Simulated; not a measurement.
# Mg2Sb2Na, r2SCAN: a self-consistent calculation at fixed positions

Program: an electronic-structure code (development build), plane waves with its own PAW datasets. The cell is a known structure type with other elements put in, at an estimated volume. It was generated, and needn't be a real material.

## Input

Lengths are in Å, energies in eV and positions fractional. Keys for the starting density, mixing and convergence are left out.

```yaml
crystal:
  lattice:
    - [4.548674, 0.0, 0.0]
    - [-2.274337, 3.939268, 0.0]
    - [0.0, 0.0, 7.577898]
  atoms:
    - { symbol: Mg, position: [0.3333, 0.6667, 0.6286] }
    - { symbol: Mg, position: [0.6667, 0.3333, 0.3714] }
    - { symbol: Sb, position: [0.3333, 0.6667, 0.2571] }
    - { symbol: Sb, position: [0.6667, 0.3333, 0.7429] }
    - { symbol: Na, position: [0.0, 0.0, 0.0] }
kpoints:
  mp_grid: { grid: [5, 5, 3], shift: [0.0, 0.0, 0.5] }
magnetization:
  spin_polarized: false
scf:
  occupations: { method: methfessel_paxton, width: 0.099 }
  lower_state_search: "off"
hamiltonian:
  pseudopotentials: { kind: paw }
  xc: r2scan
basis:
  ecutwfc: 500
```

## Result

- Free energy: -18341.8729 eV per cell, -3668.3746 eV per atom (its zero depends on the PAW datasets)
- Energy extrapolated to zero smearing: -18341.8736 eV per cell
- Valence electrons: 59
- k-points at the start of the run: 24
- Spin: not polarised

Electrons near each atom are the smooth valence density's integral over a sphere (radii in Å: Mg 1.40, Sb 1.40, Na 1.40). The spheres may overlap, only waves up to 11 Å⁻¹ are summed, and the values aren't ionic charges.

| Atom | Electrons |
|---|---|
| Mg 1 | 8.99 |
| Mg 2 | 8.99 |
| Sb 3 | 13.26 |
| Sb 4 | 13.26 |
| Na 5 | 8.23 |

Long-wave Fourier components of the smooth valence density, as its integral over the cell times exp(-iG·r), in electrons:

| h k l | d, Å | Re | Im |
|---|---|---|---|
| 0 0 1 | 7.578 | -5.60 | 0.00 |
| 0 1 0 | 3.939 | -11.4 | 0.00 |
| 1 0 0 | 3.939 | -11.4 | 0.00 |
| 1 -1 0 | 3.939 | -11.4 | 0.00 |
| 0 0 2 | 3.789 | -14.6 | 0.00 |
| 0 1 1 | 3.495 | 20.6 | 0.00 |
| 0 1 -1 | 3.495 | 4.72 | 0.00 |
| 1 0 1 | 3.495 | 4.72 | 0.00 |
| 1 0 -1 | 3.495 | 20.6 | 0.00 |
| 1 -1 1 | 3.495 | 20.6 | 0.00 |
| 1 -1 -1 | 3.495 | 4.73 | 0.00 |
| 0 1 2 | 2.731 | 25.2 | 0.00 |
| 0 1 -2 | 2.731 | 4.36 | 0.00 |
| 1 0 2 | 2.731 | 4.36 | 0.00 |

This state isn't known to be the ground state.
